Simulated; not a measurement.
# N2CO2H6, a composed functional: a self-consistent calculation at fixed positions

Program: an electronic-structure code (development build), plane waves with its own PAW datasets. The system is an isolated atom, molecule or cluster in a periodic box.

## Input

Lengths are in Å, energies in eV and positions fractional. Keys for the starting density, mixing and convergence are left out.

```yaml
crystal:
  lattice:
    - [12.208424, 0.0, 0.0]
    - [0.0, 11.453529, 0.0]
    - [0.0, 0.0, 12.298961]
  atoms:
    - { symbol: "N", position: [0.458848906, 0.500417882, 0.483640166], spin: 0.2 }
    - { symbol: "N", position: [0.383061361, 0.507896428, 0.568288992], spin: 0.2 }
    - { symbol: C, position: [0.564302499, 0.455903695, 0.529632853], spin: 0.2 }
    - { symbol: O, position: [0.613350812, 0.544363991, 0.592053372], spin: 0.2 }
    - { symbol: O, position: [0.430152338, 0.414595857, 0.411957321], spin: 0.2 }
    - { symbol: H, position: [0.385409105, 0.42321233, 0.601881613] }
    - { symbol: H, position: [0.412615448, 0.561731299, 0.626963531] }
    - { symbol: H, position: [0.548566715, 0.384328144, 0.575040478] }
    - { symbol: H, position: [0.61726238, 0.440434436, 0.46063348] }
    - { symbol: H, position: [0.630352091, 0.615671856, 0.546920592] }
    - { symbol: H, position: [0.369647909, 0.45570656, 0.373036469] }
kpoints:
  mp_grid: { grid: [1, 1, 1], shift: [0.0, 0.0, 0.0] }
magnetization:
  spin_polarized: true
scf:
  occupations: { method: fermi_dirac }
hamiltonian:
  pseudopotentials: { kind: paw }
  xc: { exchange: r2scan, correlation: pbe }
basis:
  ecutwfc: 500
total_charge: 1
```

## Result

- Free energy: -2244.8221 eV per cell, -204.0747 eV per atom (its zero depends on the PAW datasets)
- Energy extrapolated to zero smearing: -2244.8157 eV per cell
- Valence electrons: 31
- k-points at the start of the run: 1
- Spin: collinear
- Total spin moment of the cell: about 1.0 μB

Electrons near each atom are the smooth valence density's integral over a sphere (radii in Å: N 1.02, C 1.06, O 0.95, H 0.66). The spheres may overlap, only waves up to 11 Å⁻¹ are summed, and the values aren't ionic charges. The spin moments are the program's own, from other spheres that don't overlap.

| Atom | Electrons | Spin moment, μB |
|---|---|---|
| N 1 | 5.59 | 0.27 |
| N 2 | 5.50 | 0.06 |
| C 3 | 4.95 | 0.01 |
| O 4 | 5.97 | 0.01 |
| O 5 | 5.96 | 0.06 |
| H 6 | 0.88 | 0.03 |
| H 7 | 0.95 | 0.00 |
| H 8 | 0.99 | 0.01 |
| H 9 | 0.90 | 0.00 |
| H 10 | 0.94 | 0.00 |
| H 11 | 0.96 | 0.01 |

Long-wave Fourier components of the smooth valence density, as its integral over the cell times exp(-iG·r), in electrons:

| h k l | d, Å | Re | Im |
|---|---|---|---|
| 0 0 1 | 12.299 | -27.1 | 3.41 |
| 1 0 0 | 12.208 | -25.4 | -1.63 |
| 0 1 0 | 11.454 | -28.3 | -2.81 |
| 1 0 1 | 8.665 | 19.9 | -0.80 |
| 1 0 -1 | 8.665 | 24.7 | 3.48 |
| 0 1 1 | 8.382 | 22.3 | -0.91 |
| 0 1 -1 | 8.382 | 27.3 | 5.91 |
| 1 1 0 | 8.353 | 21.2 | 4.33 |
| 1 -1 0 | 8.353 | 25.1 | -1.24 |
| 1 1 1 | 6.910 | -14.8 | -1.37 |
| 1 1 -1 | 6.910 | -22.9 | -6.15 |
| 1 -1 1 | 6.910 | -21.9 | 3.15 |
| 1 -1 -1 | 6.910 | -21.9 | -0.84 |
| 0 0 2 | 6.149 | 17.3 | -5.49 |

This state isn't known to be the ground state.
